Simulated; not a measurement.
# Cu4Mg2, r2SCAN: a self-consistent calculation at fixed positions

Program: an electronic-structure code (development build), plane waves with its own PAW datasets. The cell is disordered. It was generated, and needn't be a real material.

## Input

Lengths are in Å, energies in eV and positions fractional. Keys for the starting density, mixing and convergence are left out.

```yaml
crystal:
  lattice:
    - [4.597776, 0.43072, 0.375036]
    - [-0.673799, 4.461462, -0.09877]
    - [-0.315367, -0.283285, 4.649793]
  atoms:
    - { symbol: Cu, position: [0.326875, 0.873737, 0.016939] }
    - { symbol: Cu, position: [0.556554, 0.92963, 0.536556] }
    - { symbol: Cu, position: [0.054276, 0.86374, 0.479258] }
    - { symbol: Cu, position: [0.843417, 0.351674, 0.34744] }
    - { symbol: Mg, position: [0.784457, 0.593541, 0.878171] }
    - { symbol: Mg, position: [0.273634, 0.384306, 0.694094] }
kpoints:
  mp_grid: { grid: [4, 4, 4], shift: [0.0, 0.5, 0.5] }
magnetization:
  spin_polarized: false
scf:
  occupations: { method: fermi_dirac }
  lower_state_search: "off"
hamiltonian:
  pseudopotentials: { kind: paw }
  xc: r2scan
basis:
  ecutwfc: 500
```

## Result

- Free energy: -30375.6965 eV per cell, -5062.6161 eV per atom (its zero depends on the PAW datasets)
- Energy extrapolated to zero smearing: -30375.6688 eV per cell
- Valence electrons: 96
- k-points at the start of the run: 32
- Spin: not polarised

Electrons near each atom are the smooth valence density's integral over a sphere (radii in Å: Cu 1.40, Mg 1.40). The spheres may overlap, only waves up to 11 Å⁻¹ are summed, and the values aren't ionic charges.

| Atom | Electrons |
|---|---|
| Cu 1 | 18.45 |
| Cu 2 | 18.72 |
| Cu 3 | 18.75 |
| Cu 4 | 18.50 |
| Mg 5 | 9.20 |
| Mg 6 | 9.17 |

Long-wave Fourier components of the smooth valence density, as its integral over the cell times exp(-iG·r), in electrons:

| h k l | d, Å | Re | Im |
|---|---|---|---|
| 0 0 1 | 4.657 | -23.0 | -0.28 |
| 1 0 0 | 4.625 | 2.14 | -0.78 |
| 0 1 0 | 4.494 | 14.8 | 17.4 |
| 0 1 -1 | 3.356 | -2.89 | 6.06 |
| 1 -1 0 | 3.320 | -26.5 | -10.6 |
| 1 0 1 | 3.288 | -1.80 | -24.2 |
| 1 0 -1 | 3.276 | -19.5 | -1.87 |
| 1 1 0 | 3.134 | -1.46 | -21.1 |
| 0 1 1 | 3.124 | -16.7 | 3.42 |
| 1 -1 1 | 2.777 | -5.56 | 10.1 |
| 1 1 -1 | 2.659 | 13.6 | -0.69 |
| 1 -1 -1 | 2.635 | 3.75 | -22.4 |
| 1 1 1 | 2.545 | -11.7 | -31.2 |
| 0 0 2 | 2.329 | 27.1 | 9.03 |

This state isn't known to be the ground state.
